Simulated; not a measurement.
# V2Pr3N3B2, PBE: a self-consistent calculation at fixed positions

Program: an electronic-structure code (development build), plane waves with its own PAW datasets. The cell is a known structure type with other elements put in, at an estimated volume. It was generated, and needn't be a real material.

## Input

Lengths are in Å, energies in eV and positions fractional. Keys for the starting density, mixing and convergence are left out.

```yaml
crystal:
  lattice:
    - [0.0, 3.79988762, 0.0]
    - [3.79988762, 0.0, 0.0]
    - [1.89994381, 1.89994381, -10.52864462]
  atoms:
    - { symbol: V, position: [0.25, 0.75, 0.5] }
    - { symbol: V, position: [0.75, 0.25, 0.5] }
    - { symbol: Pr, position: [0.628, 0.628, 0.744] }
    - { symbol: Pr, position: [0.372, 0.372, 0.256] }
    - { symbol: "N", position: [0.133, 0.133, 0.734] }
    - { symbol: "N", position: [0.867, 0.867, 0.266] }
    - { symbol: "N", position: [0.5, 0.5, 0.0] }
    - { symbol: Pr, position: [0.0, 0.0, 0.0] }
    - { symbol: B, position: [0.221, 0.221, 0.558] }
    - { symbol: B, position: [0.779, 0.779, 0.442] }
kpoints:
  mp_grid: { grid: [5, 5, 2], shift: [0.0, 0.0, 0.0] }
magnetization:
  spin_polarized: true
scf:
  occupations: { method: cold, width: 0.0894 }
hamiltonian:
  pseudopotentials: { kind: paw }
  xc: pbe
basis:
  ecutwfc: 420
```

## Result

- Free energy: -28094.7662 eV per cell, -2809.4766 eV per atom (its zero depends on the PAW datasets)
- Energy extrapolated to zero smearing: -28094.7664 eV per cell
- Valence electrons: 86
- k-points at the start of the run: 18
- Spin: collinear
- Total spin moment of the cell: about 6.8 μB

Electrons near each atom are the smooth valence density's integral over a sphere (radii in Å: V 1.40, Pr 1.40, N 1.02, B 1.15). The spheres may overlap, only waves up to 11 Å⁻¹ are summed, and the values aren't ionic charges. The spin moments are the program's own, from other spheres that don't overlap.

| Atom | Electrons | Spin moment, μB |
|---|---|---|
| V 1 | 13.14 | 0.15 |
| V 2 | 13.14 | 0.15 |
| Pr 3 | 10.42 | 1.97 |
| Pr 4 | 10.42 | 1.97 |
| N 5 | 4.63 | -0.10 |
| N 6 | 4.63 | -0.10 |
| N 7 | 4.63 | -0.14 |
| Pr 8 | 10.36 | 2.01 |
| B 9 | 3.42 | -0.02 |
| B 10 | 3.42 | -0.02 |

Long-wave Fourier components of the smooth valence density, as its integral over the cell times exp(-iG·r), in electrons:

| h k l | d, Å | Re | Im |
|---|---|---|---|
| 0 0 1 | 10.529 | -15.3 | 0.00 |
| 0 0 2 | 5.264 | 12.1 | 0.00 |
| 0 1 0 | 3.740 | -0.89 | 0.00 |
| 0 1 1 | 3.740 | -0.89 | 0.00 |
| 1 0 0 | 3.740 | -0.89 | 0.00 |
| 1 0 1 | 3.740 | -0.89 | 0.00 |
| 0 0 3 | 3.510 | -6.04 | 0.00 |
| 0 1 2 | 3.342 | 4.68 | 0.00 |
| 0 1 -1 | 3.342 | 4.68 | 0.00 |
| 1 0 2 | 3.342 | 4.68 | 0.00 |
| 1 0 -1 | 3.342 | 4.68 | 0.00 |
| 0 1 3 | 2.821 | 7.02 | 0.00 |
| 0 1 -2 | 2.821 | 7.02 | 0.00 |
| 1 0 3 | 2.821 | 7.02 | 0.00 |

This state isn't known to be the ground state. An open f shell has many self-consistent states, and a run often ends in a higher one.
